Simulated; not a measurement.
# Sb4Ta3, r2SCAN: a self-consistent calculation at fixed positions

Program: an electronic-structure code (development build), plane waves with its own PAW datasets. The cell is a known structure type with other elements put in, at an estimated volume. It was generated, and needn't be a real material.

## Input

Lengths are in Å, energies in eV and positions fractional. Keys for the starting density, mixing and convergence are left out.

```yaml
crystal:
  lattice:
    - [0.0, 3.690808, 0.0]
    - [7.003594, -1.845404, 0.0]
    - [3.016061, 0.0, -5.91936]
  atoms:
    - { symbol: Sb, position: [0.107, 0.214, 0.555] }
    - { symbol: Sb, position: [0.893, 0.786, 0.445] }
    - { symbol: Ta, position: [0.0, 0.0, 0.0] }
    - { symbol: Sb, position: [0.637, 0.274, 0.031] }
    - { symbol: Sb, position: [0.363, 0.726, 0.969] }
    - { symbol: Ta, position: [0.253, 0.506, 0.7] }
    - { symbol: Ta, position: [0.747, 0.494, 0.3] }
kpoints:
  mp_grid: { grid: [5, 3, 3], shift: [0.0, 0.5, 0.5] }
magnetization:
  spin_polarized: false
scf:
  occupations: { method: cold, width: 0.0108 }
  lower_state_search: "off"
hamiltonian:
  pseudopotentials: { kind: paw }
  xc: r2scan
basis:
  ecutwfc: 500
```

## Result

- Free energy: -55828.0188 eV per cell, -7975.4313 eV per atom (its zero depends on the PAW datasets)
- Energy extrapolated to zero smearing: -55828.0187 eV per cell
- Valence electrons: 99
- k-points at the start of the run: 23
- Spin: not polarised

Electrons near each atom are the smooth valence density's integral over a sphere (radii in Å: Sb 1.40, Ta 1.40). The spheres may overlap, only waves up to 11 Å⁻¹ are summed, and the values aren't ionic charges.

| Atom | Electrons |
|---|---|
| Sb 1 | 13.52 |
| Sb 2 | 13.52 |
| Ta 3 | 11.36 |
| Sb 4 | 13.45 |
| Sb 5 | 13.45 |
| Ta 6 | 11.36 |
| Ta 7 | 11.36 |

Long-wave Fourier components of the smooth valence density, as its integral over the cell times exp(-iG·r), in electrons:

| h k l | d, Å | Re | Im |
|---|---|---|---|
| 0 1 0 | 6.240 | -8.95 | 0.00 |
| 0 0 1 | 5.919 | 5.01 | 0.00 |
| 0 1 1 | 5.809 | 10.8 | 0.00 |
| 0 1 -1 | 3.562 | 3.23 | 0.00 |
| 1 0 0 | 3.539 | 10.2 | 0.00 |
| 1 -1 0 | 3.539 | 10.2 | 0.00 |
| 0 2 1 | 3.490 | 6.23 | 0.00 |
| 0 1 2 | 3.321 | 0.92 | 0.00 |
| 1 0 1 | 3.226 | 1.66 | 0.00 |
| 1 -1 -1 | 3.226 | 1.65 | 0.00 |
| 0 2 0 | 3.120 | -13.8 | 0.00 |
| 0 0 2 | 2.960 | 25.8 | 0.00 |
| 0 2 2 | 2.904 | -34.5 | 0.00 |
| 1 0 -1 | 2.879 | -35.3 | 0.00 |

This state isn't known to be the ground state.
